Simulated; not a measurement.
# Ta2Na2Br6, a composed functional: a self-consistent calculation at fixed positions

Program: an electronic-structure code (development build), plane waves with its own PAW datasets. The cell is a known structure type with other elements put in, at an estimated volume. It was generated, and needn't be a real material.

## Input

Lengths are in Å, energies in eV and positions fractional. Keys for the starting density, mixing and convergence are left out.

```yaml
crystal:
  lattice:
    - [7.143651, 0.0, 0.0]
    - [0.0, 7.143651, 0.0]
    - [0.0, 0.0, 5.062708]
  atoms:
    - { symbol: Ta, position: [0.0, 0.0, 0.0] }
    - { symbol: Ta, position: [0.5, 0.5, 0.0] }
    - { symbol: Na, position: [0.0, 0.5, 0.5] }
    - { symbol: Na, position: [0.5, 0.0, 0.5] }
    - { symbol: Br, position: [0.0, 0.0, 0.5] }
    - { symbol: Br, position: [0.5, 0.5, 0.5] }
    - { symbol: Br, position: [0.2741, 0.7741, 0.0] }
    - { symbol: Br, position: [0.2259, 0.2741, 0.0] }
    - { symbol: Br, position: [0.7259, 0.2259, 0.0] }
    - { symbol: Br, position: [0.7741, 0.7259, 0.0] }
kpoints:
  mp_grid: { grid: [3, 3, 4], shift: [0.0, 0.0, 0.5] }
magnetization:
  spin_polarized: false
scf:
  occupations: { method: fermi_dirac }
  lower_state_search: "off"
hamiltonian:
  pseudopotentials: { kind: paw }
  xc: { exchange: b88, correlation: none }
basis:
  ecutwfc: 420
```

## Result

- Free energy: -39143.1415 eV per cell, -3914.3142 eV per atom (its zero depends on the PAW datasets)
- Energy extrapolated to zero smearing: -39142.9840 eV per cell
- Valence electrons: 86
- k-points at the start of the run: 6
- Spin: not polarised

Electrons near each atom are the smooth valence density's integral over a sphere (radii in Å: Ta 1.40, Na 1.40, Br 1.40). The spheres may overlap, only waves up to 11 Å⁻¹ are summed, and the values aren't ionic charges.

| Atom | Electrons |
|---|---|
| Ta 1 | 11.40 |
| Ta 2 | 11.40 |
| Na 3 | 8.07 |
| Na 4 | 8.07 |
| Br 5 | 6.29 |
| Br 6 | 6.29 |
| Br 7 | 6.29 |
| Br 8 | 6.29 |
| Br 9 | 6.29 |
| Br 10 | 6.29 |

Long-wave Fourier components of the smooth valence density, as its integral over the cell times exp(-iG·r), in electrons:

| h k l | d, Å | Re | Im |
|---|---|---|---|
| 0 0 1 | 5.063 | 14.8 | 0.00 |
| 1 1 0 | 5.051 | 14.3 | 0.00 |
| 1 -1 0 | 5.051 | 14.3 | 0.00 |
| 1 1 1 | 3.576 | 21.8 | 0.00 |
| 1 1 -1 | 3.576 | 21.8 | 0.00 |
| 1 -1 1 | 3.576 | 21.8 | 0.00 |
| 1 -1 -1 | 3.576 | 21.8 | 0.00 |
| 0 2 0 | 3.572 | 22.8 | 0.00 |
| 2 0 0 | 3.572 | 22.8 | 0.00 |
| 1 2 0 | 3.195 | 3.82 | 0.00 |
| 1 -2 0 | 3.195 | -3.82 | 0.00 |
| 2 1 0 | 3.195 | -3.82 | 0.00 |
| 2 -1 0 | 3.195 | 3.82 | 0.00 |
| 0 2 1 | 2.919 | -16.1 | 0.00 |

This state isn't known to be the ground state.
